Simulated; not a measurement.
# PdPr, PBE: a self-consistent calculation at fixed positions

Program: an electronic-structure code (development build), plane waves with its own PAW datasets. The cell is a known structure type with other elements put in, then strained and with its atoms displaced. It was generated, and needn't be a real material.

## Input

Lengths are in Å, energies in eV and positions fractional. Keys for the starting density, mixing and convergence are left out.

```yaml
crystal:
  lattice:
    - [3.579641, -0.021881, 0.033727]
    - [-0.021881, 3.594969, -0.003201]
    - [0.033727, -0.003201, 3.524493]
  atoms:
    - { symbol: Pd, position: [0.971502, 0.044584, 0.013362] }
    - { symbol: Pr, position: [0.557931, 0.498773, 0.483528] }
kpoints:
  mp_grid: { grid: [5, 5, 5], shift: [0.0, 0.0, 0.5] }
magnetization:
  spin_polarized: true
scf:
  occupations: { method: methfessel_paxton, width: 0.0187 }
hamiltonian:
  pseudopotentials: { kind: paw }
  xc: pbe
basis:
  ecutwfc: 420
```

## Result

- Free energy: -13908.5618 eV per cell, -6954.2809 eV per atom (its zero depends on the PAW datasets)
- Energy extrapolated to zero smearing: -13908.5619 eV per cell
- Valence electrons: 31
- k-points at the start of the run: 63
- Spin: collinear
- Total spin moment of the cell: about 2.4 μB

Electrons near each atom are the smooth valence density's integral over a sphere (radii in Å: Pd 1.40, Pr 1.40). The spheres may overlap, only waves up to 11 Å⁻¹ are summed, and the values aren't ionic charges. The spin moments are the program's own, from other spheres that don't overlap.

| Atom | Electrons | Spin moment, μB |
|---|---|---|
| Pd 1 | 17.34 | -0.03 |
| Pr 2 | 10.56 | 2.14 |

Long-wave Fourier components of the smooth valence density, as its integral over the cell times exp(-iG·r), in electrons:

| h k l | d, Å | Re | Im |
|---|---|---|---|
| 0 1 0 | 3.595 | 5.68 | -3.73 |
| 1 0 0 | 3.579 | 6.44 | 4.88 |
| 0 0 1 | 3.524 | 6.17 | -1.82 |
| 1 -1 0 | 2.552 | 13.0 | 2.90 |
| 1 0 1 | 2.535 | 14.1 | -0.16 |
| 1 1 0 | 2.521 | 13.8 | -2.48 |
| 0 1 -1 | 2.518 | 13.9 | -2.34 |
| 0 1 1 | 2.514 | 13.4 | -3.06 |
| 1 0 -1 | 2.488 | 13.1 | 0.70 |
| 1 -1 1 | 2.081 | 4.51 | 3.60 |
| 1 1 1 | 2.062 | 4.89 | -0.72 |
| 1 -1 -1 | 2.053 | 4.09 | 5.18 |
| 1 1 -1 | 2.039 | 5.16 | 1.06 |
| 0 2 0 | 1.797 | 6.87 | -3.27 |

This state isn't known to be the ground state. An open f shell has many self-consistent states, and a run often ends in a higher one.
